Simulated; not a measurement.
# Se4SnCdCu2, LDA: a self-consistent calculation at fixed positions

Program: an electronic-structure code (development build), plane waves with its own PAW datasets. The cell is strained, with displaced atoms. It was generated, and needn't be a real material.

## Input

Lengths are in Å, energies in eV and positions fractional. Keys for the starting density, mixing and convergence are left out.

```yaml
crystal:
  lattice:
    - [-0.051068, 5.940085, 0.044638]
    - [5.900614, -0.051068, -0.019844]
    - [2.944169, 2.900879, -5.630682]
  atoms:
    - { symbol: Se, position: [0.36663, 0.395641, 0.727032] }
    - { symbol: Se, position: [0.61237, 0.16303, 0.280426] }
    - { symbol: Se, position: [0.866354, 0.847784, 0.735122] }
    - { symbol: Se, position: [0.099507, 0.530575, 0.314065] }
    - { symbol: Sn, position: [0.510825, 0.520073, 0.982512] }
    - { symbol: Cd, position: [0.982705, 0.016954, 0.987042] }
    - { symbol: Cu, position: [0.764798, 0.246312, 0.514415], spin: 1, spin_axis: [-0.03844, 0.36573, -0.92993] }
    - { symbol: Cu, position: [0.301569, 0.789781, 0.455187], spin: 1, spin_axis: [-0.98872, 0.1066, -0.10524] }
kpoints:
  mp_grid: { grid: [4, 4, 3], shift: [0.0, 0.0, 0.5] }
magnetization:
  noncollinear: true
  spin_orbit: false
scf:
  occupations: { method: fermi_dirac }
hamiltonian:
  pseudopotentials: { kind: paw }
  xc: lda
basis:
  ecutwfc: 420
```

## Result

- Free energy: -48642.7823 eV per cell, -6080.3478 eV per atom (its zero depends on the PAW datasets)
- Energy extrapolated to zero smearing: -48642.7784 eV per cell
- Valence electrons: 136
- k-points at the start of the run: 26
- Spin: spinor wavefunctions, with every site's spin moment under 0.01 μB

Electrons near each atom are the smooth valence density's integral over a sphere (radii in Å: Se 1.40, Sn 1.40, Cd 1.40, Cu 1.40). The spheres may overlap, only waves up to 11 Å⁻¹ are summed, and the values aren't ionic charges.

| Atom | Electrons |
|---|---|
| Se 1 | 15.06 |
| Se 2 | 15.11 |
| Se 3 | 15.19 |
| Se 4 | 15.22 |
| Sn 5 | 12.45 |
| Cd 6 | 18.69 |
| Cu 7 | 18.88 |
| Cu 8 | 18.44 |

Long-wave Fourier components of the smooth valence density, as its integral over the cell times exp(-iG·r), in electrons:

| h k l | d, Å | Re | Im |
|---|---|---|---|
| 0 0 1 | 5.643 | -16.7 | 0.52 |
| 1 0 0 | 5.289 | 2.69 | 4.32 |
| 0 1 1 | 5.243 | 0.34 | 3.61 |
| 1 0 1 | 5.223 | 2.60 | 5.07 |
| 0 1 0 | 5.214 | 1.15 | -7.26 |
| 1 -1 0 | 4.222 | -5.38 | 9.36 |
| 1 1 1 | 4.150 | -6.80 | 2.94 |
| 1 -1 -1 | 3.406 | 56.4 | -49.5 |
| 1 -1 1 | 3.356 | 56.0 | 47.7 |
| 1 1 0 | 3.353 | 43.2 | 31.9 |
| 1 1 2 | 3.334 | 53.4 | -44.9 |
| 1 0 -1 | 3.200 | 11.5 | 0.84 |
| 0 1 2 | 3.181 | 4.73 | -0.03 |
| 0 1 -1 | 3.162 | 9.94 | 0.36 |

This state isn't known to be the ground state.
